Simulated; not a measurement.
# Zr2Br2, r2SCAN: a self-consistent calculation at fixed positions

Program: an electronic-structure code (development build), plane waves with its own PAW datasets. The cell is disordered. It was generated, and needn't be a real material.

## Input

Lengths are in Å, energies in eV and positions fractional. Keys for the starting density, mixing and convergence are left out.

```yaml
crystal:
  lattice:
    - [4.65084, 0.176499, 0.012108]
    - [0.128327, 5.46832, 0.446389]
    - [0.521453, -0.51713, 4.125785]
  atoms:
    - { symbol: Zr, position: [0.380961, 0.201185, 0.223379] }
    - { symbol: Zr, position: [0.88281, 0.397981, 0.769108] }
    - { symbol: Br, position: [0.262764, 0.775218, 0.585932] }
    - { symbol: Br, position: [0.792079, 0.77819, 0.294839] }
kpoints:
  mp_grid: { grid: [4, 4, 4], shift: [0.5, 0.5, 0.5] }
magnetization:
  spin_polarized: false
scf:
  occupations: { method: gaussian, width: 0.0122 }
  lower_state_search: "off"
hamiltonian:
  pseudopotentials: { kind: paw }
  xc: r2scan
basis:
  ecutwfc: 500
```

## Result

- Free energy: -13974.0800 eV per cell, -3493.5200 eV per atom (its zero depends on the PAW datasets)
- Energy extrapolated to zero smearing: -13974.0799 eV per cell
- Valence electrons: 38
- k-points at the start of the run: 32
- Spin: not polarised

Electrons near each atom are the smooth valence density's integral over a sphere (radii in Å: Zr 1.40, Br 1.40). The spheres may overlap, only waves up to 11 Å⁻¹ are summed, and the values aren't ionic charges.

| Atom | Electrons |
|---|---|
| Zr 1 | 9.81 |
| Zr 2 | 9.82 |
| Br 3 | 6.25 |
| Br 4 | 6.25 |

Long-wave Fourier components of the smooth valence density, as its integral over the cell times exp(-iG·r), in electrons:

| h k l | d, Å | Re | Im |
|---|---|---|---|
| 0 1 0 | 5.471 | -2.92 | -4.04 |
| 1 0 0 | 4.609 | 0.98 | -0.23 |
| 0 0 1 | 4.154 | -2.70 | -1.89 |
| 1 1 0 | 3.647 | -7.34 | -2.70 |
| 1 -1 0 | 3.414 | -3.85 | -7.25 |
| 0 1 -1 | 3.388 | -0.19 | 2.18 |
| 1 0 1 | 3.298 | -3.82 | 10.1 |
| 0 1 1 | 3.235 | -1.73 | -12.3 |
| 1 0 -1 | 2.910 | 3.20 | -5.72 |
| 1 1 1 | 2.837 | 6.88 | 7.19 |
| 1 -1 1 | 2.812 | -3.15 | -11.9 |
| 0 2 0 | 2.736 | -7.76 | 3.78 |
| 1 1 -1 | 2.654 | -10.4 | -6.21 |
| 1 -1 -1 | 2.492 | 4.50 | 8.57 |

This state isn't known to be the ground state.
